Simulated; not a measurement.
# TmS, LDA: a self-consistent calculation at fixed positions

Program: an electronic-structure code (development build), plane waves with its own PAW datasets. The cell is a known structure type with other elements put in, at an estimated volume. It was generated, and needn't be a real material.

## Input

Lengths are in Å, energies in eV and positions fractional. Keys for the starting density, mixing and convergence are left out.

```yaml
crystal:
  lattice:
    - [0.0, 2.722043, 2.722043]
    - [2.722043, 0.0, 2.722043]
    - [2.722043, 2.722043, 0.0]
  atoms:
    - { symbol: Tm, position: [0.5, 0.5, 0.5] }
    - { symbol: S, position: [0.0, 0.0, 0.0] }
kpoints:
  mp_grid: { grid: [6, 6, 6], shift: [0.0, 0.0, 0.0] }
magnetization:
  spin_polarized: false
scf:
  occupations: { method: fermi_dirac, width: 0.1254 }
  lower_state_search: "off"
hamiltonian:
  pseudopotentials: { kind: paw }
  xc: lda
basis:
  ecutwfc: 420
```

## Result

- Free energy: -13556.4750 eV per cell, -6778.2375 eV per atom (its zero depends on the PAW datasets)
- Energy extrapolated to zero smearing: -13556.2511 eV per cell
- Valence electrons: 29
- k-points at the start of the run: 16
- Spin: not polarised

Electrons near each atom are the smooth valence density's integral over a sphere (radii in Å: Tm 1.40, S 1.32). The spheres may overlap, only waves up to 11 Å⁻¹ are summed, and the values aren't ionic charges.

| Atom | Electrons |
|---|---|
| Tm 1 | 21.02 |
| S 2 | 5.51 |

Long-wave Fourier components of the smooth valence density, as its integral over the cell times exp(-iG·r), in electrons:

| h k l | d, Å | Re | Im |
|---|---|---|---|
| 0 1 0 | 3.143 | -13.3 | 0.00 |
| 1 0 0 | 3.143 | -13.3 | 0.00 |
| 1 1 1 | 3.143 | -13.3 | 0.00 |
| 0 0 1 | 3.143 | -13.3 | 0.00 |
| 0 1 1 | 2.722 | 17.1 | 0.00 |
| 1 0 1 | 2.722 | 17.1 | 0.00 |
| 1 1 0 | 2.722 | 17.1 | 0.00 |
| 1 -1 0 | 1.925 | 11.8 | 0.00 |
| 0 1 -1 | 1.925 | 11.8 | 0.00 |
| 1 0 -1 | 1.925 | 11.8 | 0.00 |
| 1 1 2 | 1.925 | 11.8 | 0.00 |
| 1 2 1 | 1.925 | 11.8 | 0.00 |
| 2 1 1 | 1.925 | 11.8 | 0.00 |
| 0 2 1 | 1.641 | -9.15 | 0.00 |

This state isn't known to be the ground state.
